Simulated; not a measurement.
# Zr4Re8, a composed functional: a self-consistent calculation at fixed positions

Program: an electronic-structure code (development build), plane waves with its own PAW datasets. The cell is strained, with displaced atoms. It was generated, and needn't be a real material.

## Input

Lengths are in Å, energies in eV and positions fractional. Keys for the starting density, mixing and convergence are left out.

```yaml
crystal:
  lattice:
    - [5.28346, -0.158257, 0.143386]
    - [-2.778785, 4.536091, -0.163765]
    - [0.234197, -0.173651, 8.619555]
  atoms:
    - { symbol: Zr, position: [0.329587, 0.650917, 0.05468] }
    - { symbol: Zr, position: [0.65614, 0.330657, 0.568604] }
    - { symbol: Zr, position: [0.328841, 0.668493, 0.442384] }
    - { symbol: Zr, position: [0.674029, 0.33455, 0.944106] }
    - { symbol: Re, position: [0.824276, 0.665042, 0.2469] }
    - { symbol: Re, position: [0.171586, 0.825677, 0.749138] }
    - { symbol: Re, position: [0.33447, 0.162219, 0.243485] }
    - { symbol: Re, position: [0.161742, 0.340268, 0.748899] }
    - { symbol: Re, position: [0.829611, 0.167385, 0.246334] }
    - { symbol: Re, position: [0.662734, 0.835299, 0.738045] }
    - { symbol: Re, position: [0.983743, 0.994934, 0.998104] }
    - { symbol: Re, position: [0.005061, 0.997169, 0.506229] }
kpoints:
  mp_grid: { grid: [4, 4, 2], shift: [0.5, 0.5, 0.0] }
magnetization:
  spin_polarized: false
scf:
  occupations: { method: fermi_dirac, width: 0.1404 }
  lower_state_search: "off"
hamiltonian:
  pseudopotentials: { kind: paw }
  xc: { exchange: rpw86, correlation: pbe }
basis:
  ecutwfc: 420
```

## Result

- Free energy: -104435.4008 eV per cell, -8702.9501 eV per atom (its zero depends on the PAW datasets)
- Energy extrapolated to zero smearing: -104435.0617 eV per cell
- Valence electrons: 168
- k-points at the start of the run: 16
- Spin: not polarised

Electrons near each atom are the smooth valence density's integral over a sphere (radii in Å: Zr 1.40, Re 1.40). The spheres may overlap, only waves up to 11 Å⁻¹ are summed, and the values aren't ionic charges.

| Atom | Electrons |
|---|---|
| Zr 1 | 10.14 |
| Zr 2 | 10.14 |
| Zr 3 | 10.11 |
| Zr 4 | 10.15 |
| Re 5 | 14.02 |
| Re 6 | 14.00 |
| Re 7 | 14.02 |
| Re 8 | 14.11 |
| Re 9 | 13.94 |
| Re 10 | 14.14 |
| Re 11 | 13.99 |
| Re 12 | 14.01 |

Long-wave Fourier components of the smooth valence density, as its integral over the cell times exp(-iG·r), in electrons:

| h k l | d, Å | Re | Im |
|---|---|---|---|
| 0 0 1 | 8.605 | 0.36 | 1.46 |
| 1 -1 0 | 4.657 | 15.4 | 1.35 |
| 0 1 0 | 4.448 | 15.6 | 0.64 |
| 1 0 0 | 4.422 | 15.8 | 0.80 |
| 0 0 2 | 4.303 | -19.6 | -5.09 |
| 1 -1 1 | 4.214 | -9.76 | -0.61 |
| 0 1 -1 | 4.015 | 7.72 | -1.08 |
| 1 -1 -1 | 3.986 | 9.16 | 2.14 |
| 1 0 1 | 3.973 | 9.79 | 2.13 |
| 1 0 -1 | 3.893 | -8.04 | 0.80 |
| 0 1 1 | 3.891 | -9.80 | -1.78 |
| 1 -1 2 | 3.270 | 1.12 | -1.82 |
| 0 1 -2 | 3.154 | 0.33 | 1.40 |
| 1 0 2 | 3.123 | 1.84 | 0.52 |

This state isn't known to be the ground state.
